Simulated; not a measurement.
# NbIr3, LDA with spin-orbit coupling: a self-consistent calculation at fixed positions

Program: an electronic-structure code (development build), plane waves with its own PAW datasets. The cell is a known structure type with other elements put in, then strained and with its atoms displaced. It was generated, and needn't be a real material.

## Input

Lengths are in Å, energies in eV and positions fractional. Keys for the starting density, mixing and convergence are left out.

```yaml
crystal:
  lattice:
    - [-0.023254, 3.934097, 0.053899]
    - [3.701795, -0.023254, 0.120949]
    - [1.714884, 1.899991, -3.907344]
  atoms:
    - { symbol: Nb, position: [0.982357, 0.954732, 0.039056] }
    - { symbol: Ir, position: [0.769317, 0.255429, 0.525931] }
    - { symbol: Ir, position: [0.303342, 0.72581, 0.506488] }
    - { symbol: Ir, position: [0.484377, 0.524773, 0.973207] }
kpoints:
  mp_grid: { grid: [5, 5, 5], shift: [0.5, 0.5, 0.5] }
magnetization:
  noncollinear: true
  spin_orbit: true
scf:
  occupations: { method: fermi_dirac }
hamiltonian:
  pseudopotentials: { kind: paw_fr }
  xc: lda
basis:
  ecutwfc: 420
```

## Result

- Free energy: -39526.4366 eV per cell, -9881.6091 eV per atom (its zero depends on the PAW datasets)
- Energy extrapolated to zero smearing: -39526.3854 eV per cell
- Valence electrons: 64
- k-points at the start of the run: 63
- Spin: spinor wavefunctions, with every site's spin moment under 0.01 μB

Electrons near each atom are the smooth valence density's integral over a sphere (radii in Å: Nb 1.40, Ir 1.40). The spheres may overlap, only waves up to 11 Å⁻¹ are summed, and the values aren't ionic charges.

| Atom | Electrons |
|---|---|
| Nb 1 | 11.76 |
| Ir 2 | 16.37 |
| Ir 3 | 16.40 |
| Ir 4 | 16.43 |

Long-wave Fourier components of the smooth valence density, as its integral over the cell times exp(-iG·r), in electrons:

| h k l | d, Å | Re | Im |
|---|---|---|---|
| 0 0 1 | 3.987 | -3.90 | 2.44 |
| 1 0 0 | 3.567 | -5.85 | 0.30 |
| 1 0 1 | 3.488 | -2.10 | -4.38 |
| 0 1 0 | 3.438 | -5.65 | 3.83 |
| 0 1 1 | 3.274 | 0.01 | 0.05 |
| 1 -1 0 | 2.712 | -2.22 | 6.17 |
| 1 1 1 | 2.675 | -2.32 | 6.60 |
| 1 1 0 | 2.292 | 25.4 | -0.99 |
| 1 -1 1 | 2.272 | 23.4 | -4.26 |
| 1 0 -1 | 2.232 | -0.36 | 1.70 |
| 0 1 -1 | 2.227 | -2.18 | 4.56 |
| 1 -1 -1 | 2.214 | 23.9 | -1.49 |
| 1 0 2 | 2.174 | -1.84 | -4.52 |
| 1 1 2 | 2.157 | 22.3 | -3.29 |

This state isn't known to be the ground state.
